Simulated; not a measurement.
# NbLa2In8, r2SCAN: a self-consistent calculation at fixed positions

Program: an electronic-structure code (development build), plane waves with its own PAW datasets. The cell is disordered. It was generated, and needn't be a real material.

## Input

Lengths are in Å, energies in eV and positions fractional. Keys for the starting density, mixing and convergence are left out.

```yaml
crystal:
  lattice:
    - [6.904358, -0.527568, 0.842939]
    - [1.563374, 6.845601, 0.651475]
    - [-1.026894, -0.806015, 6.236341]
  atoms:
    - { symbol: Nb, position: [0.461909, 0.036675, 0.451122] }
    - { symbol: La, position: [0.071337, 0.132202, 0.992525] }
    - { symbol: La, position: [0.70121, 0.533673, 0.916686] }
    - { symbol: In, position: [0.328481, 0.677893, 0.497218] }
    - { symbol: In, position: [0.810898, 0.888907, 0.721503] }
    - { symbol: In, position: [0.394619, 0.375164, 0.200848] }
    - { symbol: In, position: [0.365361, 0.337205, 0.760064] }
    - { symbol: In, position: [0.028151, 0.495219, 0.584445] }
    - { symbol: In, position: [0.034408, 0.990878, 0.434023] }
    - { symbol: In, position: [0.530601, 0.008336, 0.001325] }
    - { symbol: In, position: [0.709698, 0.664246, 0.381315] }
kpoints:
  mp_grid: { grid: [3, 3, 3], shift: [0.0, 0.0, 0.5] }
magnetization:
  spin_polarized: false
scf:
  occupations: { method: methfessel_paxton, width: 0.0212 }
  lower_state_search: "off"
hamiltonian:
  pseudopotentials: { kind: paw }
  xc: r2scan
basis:
  ecutwfc: 500
```

## Result

- Free energy: -61984.7297 eV per cell, -5634.9754 eV per atom (its zero depends on the PAW datasets)
- Energy extrapolated to zero smearing: -61984.7298 eV per cell
- Valence electrons: 139
- k-points at the start of the run: 14
- Spin: not polarised

Electrons near each atom are the smooth valence density's integral over a sphere (radii in Å: Nb 1.40, La 1.40, In 1.40). The spheres may overlap, only waves up to 11 Å⁻¹ are summed, and the values aren't ionic charges.

| Atom | Electrons |
|---|---|
| Nb 1 | 11.16 |
| La 2 | 8.24 |
| La 3 | 8.30 |
| In 4 | 11.67 |
| In 5 | 11.80 |
| In 6 | 11.64 |
| In 7 | 11.75 |
| In 8 | 11.63 |
| In 9 | 11.56 |
| In 10 | 11.60 |
| In 11 | 11.68 |

Long-wave Fourier components of the smooth valence density, as its integral over the cell times exp(-iG·r), in electrons:

| h k l | d, Å | Re | Im |
|---|---|---|---|
| 0 1 0 | 6.950 | 3.59 | 2.20 |
| 1 0 0 | 6.887 | -15.3 | -4.47 |
| 0 0 1 | 6.355 | -21.1 | 6.12 |
| 1 1 0 | 5.323 | -19.8 | 10.5 |
| 0 1 -1 | 4.847 | 3.06 | -19.5 |
| 1 0 -1 | 4.721 | -6.24 | -1.76 |
| 1 0 1 | 4.622 | -16.0 | 17.6 |
| 1 -1 0 | 4.551 | 23.5 | 0.05 |
| 0 1 1 | 4.548 | 4.48 | -23.8 |
| 1 1 -1 | 4.219 | 8.91 | 6.61 |
| 1 1 1 | 3.955 | -14.3 | -8.57 |
| 1 -1 1 | 3.750 | 0.15 | -4.78 |
| 1 -1 -1 | 3.652 | 11.9 | -1.48 |
| 0 2 0 | 3.475 | 24.9 | 0.36 |

This state isn't known to be the ground state.
